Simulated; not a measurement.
# Li2NiTl, r2SCAN: a self-consistent calculation at fixed positions

Program: an electronic-structure code (development build), plane waves with its own PAW datasets. The cell is a known structure type with other elements put in, then strained and with its atoms displaced. It was generated, and needn't be a real material.

## Input

Lengths are in Å, energies in eV and positions fractional. Keys for the starting density, mixing and convergence are left out.

```yaml
crystal:
  lattice:
    - [-0.061913, 3.204208, 3.250107]
    - [3.206519, 0.010155, 3.178039]
    - [3.174993, 3.100614, 0.041681]
  atoms:
    - { symbol: Li, position: [0.274118, 0.221392, 0.238892] }
    - { symbol: Ni, position: [0.672917, 0.751033, 0.826209] }
    - { symbol: Li, position: [0.518597, 0.469159, 0.499359] }
    - { symbol: Tl, position: [0.044549, 0.049538, 0.942456] }
kpoints:
  mp_grid: { grid: [5, 5, 5], shift: [0.0, 0.0, 0.5] }
magnetization:
  spin_polarized: false
scf:
  occupations: { method: gaussian, width: 0.0214 }
  lower_state_search: "off"
hamiltonian:
  pseudopotentials: { kind: paw }
  xc: r2scan
basis:
  ecutwfc: 500
```

## Result

- Free energy: -17713.9233 eV per cell, -4428.4808 eV per atom (its zero depends on the PAW datasets)
- Energy extrapolated to zero smearing: -17713.9229 eV per cell
- Valence electrons: 37
- k-points at the start of the run: 63
- Spin: not polarised

Electrons near each atom are the smooth valence density's integral over a sphere (radii in Å: Li 1.40, Ni 1.38, Tl 1.40). The spheres may overlap, only waves up to 11 Å⁻¹ are summed, and the values aren't ionic charges.

| Atom | Electrons |
|---|---|
| Li 1 | 2.83 |
| Ni 2 | 17.51 |
| Li 3 | 2.77 |
| Tl 4 | 11.50 |

Long-wave Fourier components of the smooth valence density, as its integral over the cell times exp(-iG·r), in electrons:

| h k l | d, Å | Re | Im |
|---|---|---|---|
| 1 0 0 | 3.772 | -1.25 | 9.10 |
| 1 1 1 | 3.676 | 5.87 | -14.9 |
| 0 1 0 | 3.659 | 6.39 | 9.85 |
| 0 0 1 | 3.610 | 12.7 | 14.0 |
| 0 1 1 | 3.221 | -5.01 | 6.89 |
| 1 1 0 | 3.192 | -6.34 | -10.5 |
| 1 0 1 | 3.145 | -6.72 | 0.47 |
| 1 -1 0 | 2.284 | 18.0 | 4.62 |
| 2 1 1 | 2.281 | 17.6 | 2.95 |
| 1 0 -1 | 2.277 | 13.5 | 6.13 |
| 1 2 1 | 2.257 | 18.5 | -1.64 |
| 1 1 2 | 2.218 | 17.7 | -4.25 |
| 0 1 -1 | 2.201 | 16.6 | 2.79 |
| 1 -1 -1 | 1.963 | 11.2 | -5.20 |

This state isn't known to be the ground state.
